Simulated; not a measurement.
# Zn2F4, PBE: a self-consistent calculation at fixed positions

Program: an electronic-structure code (development build), plane waves with its own PAW datasets. The cell matches entry 2103615 of the Crystallography Open Database, at 0.970 times its volume per atom.

## Input

Lengths are in Å, energies in eV and positions fractional. Keys for the starting density, mixing and convergence are left out.

```yaml
crystal:
  lattice:
    - [4.656803, 0.0, 0.0]
    - [0.0, 4.656803, 0.0]
    - [0.0, 0.0, 3.102292]
  atoms:
    - { symbol: Zn, position: [0.0, 0.0, 0.0] }
    - { symbol: Zn, position: [0.5, 0.5, 0.5] }
    - { symbol: F, position: [0.3035, 0.3035, 0.0] }
    - { symbol: F, position: [0.1965, 0.8035, 0.5] }
    - { symbol: F, position: [0.6965, 0.6965, 0.0] }
    - { symbol: F, position: [0.8035, 0.1965, 0.5] }
kpoints:
  mp_grid: { grid: [4, 4, 6], shift: [0.0, 0.0, 0.5] }
magnetization:
  spin_polarized: false
scf:
  occupations: { method: fermi_dirac }
  lower_state_search: "off"
hamiltonian:
  pseudopotentials: { kind: paw }
  xc: pbe
basis:
  ecutwfc: 420
```

## Result

- Free energy: -9874.0239 eV per cell, -1645.6706 eV per atom (its zero depends on the PAW datasets)
- Energy extrapolated to zero smearing: -9874.0239 eV per cell
- Valence electrons: 52
- k-points at the start of the run: 18
- Spin: not polarised

Electrons near each atom are the smooth valence density's integral over a sphere (radii in Å: Zn 1.40, F 0.96). The spheres may overlap, only waves up to 11 Å⁻¹ are summed, and the values aren't ionic charges.

| Atom | Electrons |
|---|---|
| Zn 1 | 11.67 |
| Zn 2 | 11.67 |
| F 3 | 6.75 |
| F 4 | 6.75 |
| F 5 | 6.75 |
| F 6 | 6.75 |

Long-wave Fourier components of the smooth valence density, as its integral over the cell times exp(-iG·r), in electrons:

| h k l | d, Å | Re | Im |
|---|---|---|---|
| 1 1 0 | 3.293 | 19.9 | 0.00 |
| 1 -1 0 | 3.293 | 19.9 | 0.00 |
| 0 1 1 | 2.582 | 8.86 | 0.00 |
| 0 1 -1 | 2.582 | 8.86 | 0.00 |
| 1 0 1 | 2.582 | 8.86 | 0.00 |
| 1 0 -1 | 2.582 | 8.86 | 0.00 |
| 0 2 0 | 2.328 | 0.11 | 0.00 |
| 2 0 0 | 2.328 | 0.11 | 0.00 |
| 1 1 1 | 2.258 | -16.1 | 0.00 |
| 1 1 -1 | 2.258 | -16.1 | 0.00 |
| 1 -1 1 | 2.258 | 16.1 | 0.00 |
| 1 -1 -1 | 2.258 | 16.1 | 0.00 |
| 1 2 0 | 2.083 | 9.82 | 0.00 |
| 1 -2 0 | 2.083 | -9.82 | 0.00 |

This state isn't known to be the ground state.
